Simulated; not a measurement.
# Pt4Ga4Y4, PBE: a self-consistent calculation at fixed positions

Program: an electronic-structure code (development build), plane waves with its own PAW datasets. The cell is a known structure type with other elements put in, then strained and with its atoms displaced. It was generated, and needn't be a real material.

## Input

Lengths are in Å, energies in eV and positions fractional. Keys for the starting density, mixing and convergence are left out.

```yaml
crystal:
  lattice:
    - [7.011739, -0.152554, 0.008072]
    - [-0.093977, 4.50136, 0.0699]
    - [0.008447, 0.118739, 7.202556]
  atoms:
    - { symbol: Pt, position: [0.270921, 0.195082, 0.39316] }
    - { symbol: Pt, position: [0.196958, 0.733009, 0.879019] }
    - { symbol: Pt, position: [0.789642, 0.230323, 0.121476] }
    - { symbol: Pt, position: [0.67672, 0.767387, 0.648612] }
    - { symbol: Ga, position: [0.143685, 0.200845, 0.063169] }
    - { symbol: Ga, position: [0.352557, 0.751705, 0.563633] }
    - { symbol: Ga, position: [0.692308, 0.255712, 0.390133] }
    - { symbol: Ga, position: [0.84144, 0.728275, 0.913235] }
    - { symbol: "Y", position: [0.010813, 0.251156, 0.670468] }
    - { symbol: "Y", position: [0.501303, 0.688047, 0.156377] }
    - { symbol: "Y", position: [0.527489, 0.263289, 0.840304] }
    - { symbol: "Y", position: [0.979121, 0.766356, 0.33513] }
kpoints:
  mp_grid: { grid: [3, 4, 3], shift: [0.0, 0.5, 0.0] }
magnetization:
  spin_polarized: false
scf:
  occupations: { method: fermi_dirac }
  lower_state_search: "off"
hamiltonian:
  pseudopotentials: { kind: paw }
  xc: pbe
basis:
  ecutwfc: 420
```

## Result

- Free energy: -80627.7912 eV per cell, -6718.9826 eV per atom (its zero depends on the PAW datasets)
- Energy extrapolated to zero smearing: -80627.6838 eV per cell
- Valence electrons: 168
- k-points at the start of the run: 18
- Spin: not polarised

Electrons near each atom are the smooth valence density's integral over a sphere (radii in Å: Pt 1.40, Ga 1.40, Y 1.40). The spheres may overlap, only waves up to 11 Å⁻¹ are summed, and the values aren't ionic charges.

| Atom | Electrons |
|---|---|
| Pt 1 | 17.12 |
| Pt 2 | 17.14 |
| Pt 3 | 17.50 |
| Pt 4 | 17.25 |
| Ga 5 | 12.31 |
| Ga 6 | 12.47 |
| Ga 7 | 12.77 |
| Ga 8 | 12.60 |
| Y 9 | 9.00 |
| Y 10 | 8.95 |
| Y 11 | 9.04 |
| Y 12 | 9.00 |

Long-wave Fourier components of the smooth valence density, as its integral over the cell times exp(-iG·r), in electrons:

| h k l | d, Å | Re | Im |
|---|---|---|---|
| 0 0 1 | 7.200 | 3.13 | 1.85 |
| 1 0 0 | 7.007 | 2.50 | 3.37 |
| 1 0 1 | 5.030 | 17.7 | 1.74 |
| 1 0 -1 | 5.013 | 13.9 | 7.24 |
| 0 1 0 | 4.497 | 5.42 | 0.62 |
| 0 1 1 | 3.870 | -37.8 | -4.58 |
| 1 -1 0 | 3.860 | 1.38 | 1.57 |
| 0 1 -1 | 3.760 | 28.8 | 4.12 |
| 1 1 0 | 3.713 | 5.96 | -10.1 |
| 0 0 2 | 3.600 | 9.07 | 4.75 |
| 2 0 0 | 3.503 | -32.5 | -7.59 |
| 1 -1 -1 | 3.439 | 2.11 | -3.92 |
| 1 -1 1 | 3.366 | -6.63 | -2.16 |
| 1 1 1 | 3.339 | 5.04 | -2.54 |

This state isn't known to be the ground state.
